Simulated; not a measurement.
# Lu2As2Ge8, r2SCAN: a self-consistent calculation at fixed positions

Program: an electronic-structure code (development build), plane waves with its own PAW datasets. The cell is a known structure type with other elements put in, then strained and with its atoms displaced. It was generated, and needn't be a real material.

## Input

Lengths are in Å, energies in eV and positions fractional. Keys for the starting density, mixing and convergence are left out.

```yaml
crystal:
  lattice:
    - [-3.88976, 3.945149, 3.684148]
    - [3.830424, -3.914748, 3.584007]
    - [3.863085, 3.888073, -3.650223]
  atoms:
    - { symbol: Lu, position: [0.86797, 0.124552, 0.747961] }
    - { symbol: Lu, position: [0.126884, 0.87654, 0.244045] }
    - { symbol: As, position: [0.633893, 0.377602, 0.257374] }
    - { symbol: As, position: [0.376188, 0.617539, 0.745602] }
    - { symbol: Ge, position: [0.632266, 0.19659, 0.432862] }
    - { symbol: Ge, position: [0.203031, 0.268265, 0.567167] }
    - { symbol: Ge, position: [0.266458, 0.200241, 0.072181] }
    - { symbol: Ge, position: [0.196177, 0.630111, 0.931093] }
    - { symbol: Ge, position: [0.373395, 0.799683, 0.566154] }
    - { symbol: Ge, position: [0.808213, 0.359916, 0.069135] }
    - { symbol: Ge, position: [0.745349, 0.802413, 0.933023] }
    - { symbol: Ge, position: [0.789362, 0.739197, 0.42826] }
kpoints:
  mp_grid: { grid: [4, 4, 4], shift: [0.5, 0.5, 0.0] }
magnetization:
  spin_polarized: false
scf:
  occupations: { method: fermi_dirac, width: 0.0848 }
  lower_state_search: "off"
hamiltonian:
  pseudopotentials: { kind: paw }
  xc: r2scan
basis:
  ecutwfc: 500
```

## Result

- Free energy: -73614.3980 eV per cell, -6134.5332 eV per atom (its zero depends on the PAW datasets)
- Energy extrapolated to zero smearing: -73614.3352 eV per cell
- Valence electrons: 192
- k-points at the start of the run: 32
- Spin: not polarised

Electrons near each atom are the smooth valence density's integral over a sphere (radii in Å: Lu 1.40, As 1.40, Ge 1.40). The spheres may overlap, only waves up to 11 Å⁻¹ are summed, and the values aren't ionic charges.

| Atom | Electrons |
|---|---|
| Lu 1 | 23.60 |
| Lu 2 | 23.55 |
| As 3 | 16.50 |
| As 4 | 16.59 |
| Ge 5 | 13.81 |
| Ge 6 | 14.03 |
| Ge 7 | 13.55 |
| Ge 8 | 13.65 |
| Ge 9 | 13.70 |
| Ge 10 | 13.69 |
| Ge 11 | 13.57 |
| Ge 12 | 13.76 |

Long-wave Fourier components of the smooth valence density, as its integral over the cell times exp(-iG·r), in electrons:

| h k l | d, Å | Re | Im |
|---|---|---|---|
| 1 -1 0 | 5.507 | -0.25 | 2.10 |
| 0 0 1 | 5.470 | -0.59 | -0.73 |
| 1 0 0 | 5.350 | 8.74 | 1.46 |
| 1 0 -1 | 5.327 | 13.1 | -0.36 |
| 0 1 -1 | 5.305 | -8.01 | 1.57 |
| 0 1 0 | 5.239 | 9.32 | -0.83 |
| 1 -1 1 | 3.916 | -77.1 | -1.88 |
| 1 -1 -1 | 3.846 | 75.4 | -1.90 |
| 1 1 -1 | 3.634 | 3.52 | 0.66 |
| 2 -1 0 | 3.172 | 10.6 | -1.62 |
| 2 -1 -1 | 3.148 | -14.5 | 0.53 |
| 0 1 -2 | 3.139 | 13.9 | 1.64 |
| 1 0 1 | 3.139 | 16.3 | -1.54 |
| 1 -2 1 | 3.135 | 10.3 | -3.49 |

This state isn't known to be the ground state.
